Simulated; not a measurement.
# Hf2Ce3Pd3, PBE: a self-consistent calculation at fixed positions

Program: an electronic-structure code (development build), plane waves with its own PAW datasets. The cell is a crystal's, with a point defect. It was generated, and needn't be a real material.

## Input

Lengths are in Å, energies in eV and positions fractional. Keys for the starting density, mixing and convergence are left out.

```yaml
crystal:
  lattice:
    - [3.654033, 6.392915, 0.050718]
    - [-3.696693, 6.417544, 0.008782]
    - [0.021878, 0.017922, 3.778212]
  atoms:
    - { symbol: Hf, position: [0.248223, 0.749876, 0.510035] }
    - { symbol: Hf, position: [0.005492, 0.24651, 0.509524] }
    - { symbol: Ce, position: [0.601037, 0.404478, 0.995938] }
    - { symbol: Ce, position: [0.409831, 0.995877, 0.998254] }
    - { symbol: Ce, position: [0.999069, 0.587868, 0.989141] }
    - { symbol: Pd, position: [0.339996, 0.334657, 0.50917] }
    - { symbol: Pd, position: [0.664323, 0.665589, 0.492486] }
    - { symbol: Pd, position: [0.995235, 0.002129, 0.001407] }
kpoints:
  mp_grid: { grid: [3, 3, 5], shift: [0.5, 0.0, 0.5] }
magnetization:
  spin_polarized: false
scf:
  occupations: { method: fermi_dirac, width: 0.0758 }
  lower_state_search: "off"
hamiltonian:
  pseudopotentials: { kind: paw }
  xc: pbe
basis:
  ecutwfc: 420
```

## Result

- Free energy: -72089.4687 eV per cell, -9011.1836 eV per atom (its zero depends on the PAW datasets)
- Energy extrapolated to zero smearing: -72089.2801 eV per cell
- Valence electrons: 142
- k-points at the start of the run: 23
- Spin: not polarised

Electrons near each atom are the smooth valence density's integral over a sphere (radii in Å: Hf 1.40, Ce 1.40, Pd 1.40). The spheres may overlap, only waves up to 11 Å⁻¹ are summed, and the values aren't ionic charges.

| Atom | Electrons |
|---|---|
| Hf 1 | 24.15 |
| Hf 2 | 24.18 |
| Ce 3 | 9.54 |
| Ce 4 | 9.49 |
| Ce 5 | 9.52 |
| Pd 6 | 17.50 |
| Pd 7 | 17.53 |
| Pd 8 | 17.59 |

Long-wave Fourier components of the smooth valence density, as its integral over the cell times exp(-iG·r), in electrons:

| h k l | d, Å | Re | Im |
|---|---|---|---|
| 1 1 0 | 6.405 | 17.7 | -23.5 |
| 0 1 0 | 6.394 | -6.17 | -0.35 |
| 1 0 0 | 6.357 | 16.8 | -23.0 |
| 0 0 1 | 3.778 | -34.1 | 3.14 |
| 1 2 0 | 3.703 | 12.9 | 6.68 |
| 2 1 0 | 3.681 | 31.7 | -26.5 |
| 1 -1 0 | 3.675 | 13.2 | 7.39 |
| 1 0 1 | 3.269 | 5.82 | 20.4 |
| 1 1 1 | 3.268 | 2.24 | 18.4 |
| 0 1 -1 | 3.260 | 19.9 | 0.25 |
| 0 1 1 | 3.245 | 21.7 | -0.77 |
| 1 1 -1 | 3.241 | 2.67 | 16.7 |
| 1 0 -1 | 3.227 | 1.31 | 18.0 |
| 2 2 0 | 3.203 | 7.68 | 1.60 |

This state isn't known to be the ground state.
